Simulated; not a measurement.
# CCl4, r2SCAN: a self-consistent calculation at fixed positions

Program: an electronic-structure code (development build), plane waves with its own PAW datasets. The system is an isolated atom, molecule or cluster in a periodic box.

## Input

Lengths are in Å, energies in eV and positions fractional. Keys for the starting density, mixing and convergence are left out.

```yaml
crystal:
  lattice:
    - [9.794912, 0.0, 0.0]
    - [0.0, 10.239319, 0.0]
    - [0.0, 0.0, 10.273443]
  atoms:
    - { symbol: C, position: [0.511947185, 0.51408182, 0.49590344] }
    - { symbol: Cl, position: [0.431223736, 0.368216932, 0.437334408] }
    - { symbol: Cl, position: [0.384923392, 0.631783068, 0.539050507] }
    - { symbol: Cl, position: [0.613688191, 0.582123612, 0.366993888] }
    - { symbol: Cl, position: [0.615076608, 0.477230535, 0.633006112] }
kpoints:
  mp_grid: { grid: [1, 1, 1], shift: [0.0, 0.0, 0.0] }
magnetization:
  spin_polarized: false
scf:
  occupations: { method: fermi_dirac }
  lower_state_search: "off"
hamiltonian:
  pseudopotentials: { kind: paw }
  xc: r2scan
basis:
  ecutwfc: 500
```

## Result

- Free energy: -4586.7662 eV per cell, -917.3532 eV per atom (its zero depends on the PAW datasets)
- Energy extrapolated to zero smearing: -4586.7662 eV per cell
- Valence electrons: 32
- k-points at the start of the run: 1
- Spin: not polarised

Electrons near each atom are the smooth valence density's integral over a sphere (radii in Å: C 1.06, Cl 1.28). The spheres may overlap, only waves up to 11 Å⁻¹ are summed, and the values aren't ionic charges.

| Atom | Electrons |
|---|---|
| C 1 | 4.08 |
| Cl 2 | 6.32 |
| Cl 3 | 6.32 |
| Cl 4 | 6.31 |
| Cl 5 | 6.33 |

Long-wave Fourier components of the smooth valence density, as its integral over the cell times exp(-iG·r), in electrons:

| h k l | d, Å | Re | Im |
|---|---|---|---|
| 0 0 1 | 10.273 | -25.0 | -1.03 |
| 0 1 0 | 10.239 | -24.9 | 2.63 |
| 1 0 0 | 9.795 | -24.4 | 1.82 |
| 0 1 1 | 7.252 | 19.2 | -1.82 |
| 0 1 -1 | 7.252 | 19.1 | -2.13 |
| 1 0 1 | 7.089 | 19.3 | 1.70 |
| 1 0 -1 | 7.089 | 19.3 | -0.56 |
| 1 1 0 | 7.078 | 18.6 | -4.47 |
| 1 -1 0 | 7.078 | 19.3 | -1.99 |
| 1 1 1 | 5.829 | -14.4 | 4.52 |
| 1 1 -1 | 5.829 | -15.5 | -0.87 |
| 1 -1 1 | 5.829 | -14.4 | -3.34 |
| 1 -1 -1 | 5.829 | -14.8 | 3.56 |
| 0 0 2 | 5.137 | 10.7 | 1.45 |

This state isn't known to be the ground state.
